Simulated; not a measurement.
# FeKS2O8, PBE: a self-consistent calculation at fixed positions

Program: an electronic-structure code (development build), plane waves with its own PAW datasets. The cell is disordered. It was generated, and needn't be a real material.

## Input

Lengths are in Å, energies in eV and positions fractional. Keys for the starting density, mixing and convergence are left out.

```yaml
crystal:
  lattice:
    - [5.441905, -0.540527, 0.24855]
    - [0.382064, 5.436363, -0.746397]
    - [0.963581, 0.827991, 6.11524]
  atoms:
    - { symbol: Fe, position: [0.664764, 0.563416, 0.409674] }
    - { symbol: K, position: [0.149165, 0.327495, 0.033164] }
    - { symbol: S, position: [0.62551, 0.714106, 0.996] }
    - { symbol: S, position: [0.108274, 0.83638, 0.341869] }
    - { symbol: O, position: [0.211743, 0.491975, 0.503893] }
    - { symbol: O, position: [0.90298, 0.579347, 0.707322] }
    - { symbol: O, position: [0.102707, 0.830022, 0.840814] }
    - { symbol: O, position: [0.709213, 0.116014, 0.448858] }
    - { symbol: O, position: [0.801509, 0.961376, 0.712456] }
    - { symbol: O, position: [0.115306, 0.146863, 0.583671] }
    - { symbol: O, position: [0.496511, 0.019233, 0.232627] }
    - { symbol: O, position: [0.6534, 0.294245, 0.737883] }
kpoints:
  mp_grid: { grid: [4, 4, 3], shift: [0.0, 0.5, 0.5] }
magnetization:
  spin_polarized: false
scf:
  occupations: { method: fermi_dirac }
  lower_state_search: "off"
hamiltonian:
  pseudopotentials: { kind: paw }
  xc: pbe
basis:
  ecutwfc: 420
```

## Result

- Free energy: -12327.5344 eV per cell, -1027.2945 eV per atom (its zero depends on the PAW datasets)
- Energy extrapolated to zero smearing: -12327.2582 eV per cell
- Valence electrons: 85
- k-points at the start of the run: 24
- Spin: not polarised

Electrons near each atom are the smooth valence density's integral over a sphere (radii in Å: Fe 1.40, K 1.40, S 1.32, O 0.95). The spheres may overlap, only waves up to 11 Å⁻¹ are summed, and the values aren't ionic charges.

| Atom | Electrons |
|---|---|
| Fe 1 | 14.75 |
| K 2 | 7.81 |
| S 3 | 4.83 |
| S 4 | 4.76 |
| O 5 | 5.25 |
| O 6 | 5.22 |
| O 7 | 5.20 |
| O 8 | 5.20 |
| O 9 | 5.17 |
| O 10 | 5.19 |
| O 11 | 5.25 |
| O 12 | 5.21 |

Long-wave Fourier components of the smooth valence density, as its integral over the cell times exp(-iG·r), in electrons:

| h k l | d, Å | Re | Im |
|---|---|---|---|
| 0 0 1 | 6.138 | -17.8 | 3.39 |
| 0 1 0 | 5.497 | -6.07 | 1.90 |
| 1 0 0 | 5.376 | 3.26 | 12.2 |
| 1 0 1 | 4.476 | -0.63 | 2.53 |
| 0 1 1 | 4.127 | 8.32 | 2.71 |
| 0 1 -1 | 4.063 | 4.12 | -0.95 |
| 1 -1 0 | 3.917 | 6.90 | -4.88 |
| 1 1 0 | 3.774 | -2.66 | -2.56 |
| 1 0 -1 | 3.717 | 4.67 | -24.1 |
| 1 -1 1 | 3.504 | -1.14 | 3.98 |
| 1 1 1 | 3.438 | -16.4 | 7.44 |
| 1 -1 -1 | 3.131 | -5.15 | 4.32 |
| 0 0 2 | 3.069 | 3.11 | 7.59 |
| 1 1 -1 | 3.030 | 1.61 | -3.18 |

This state isn't known to be the ground state.
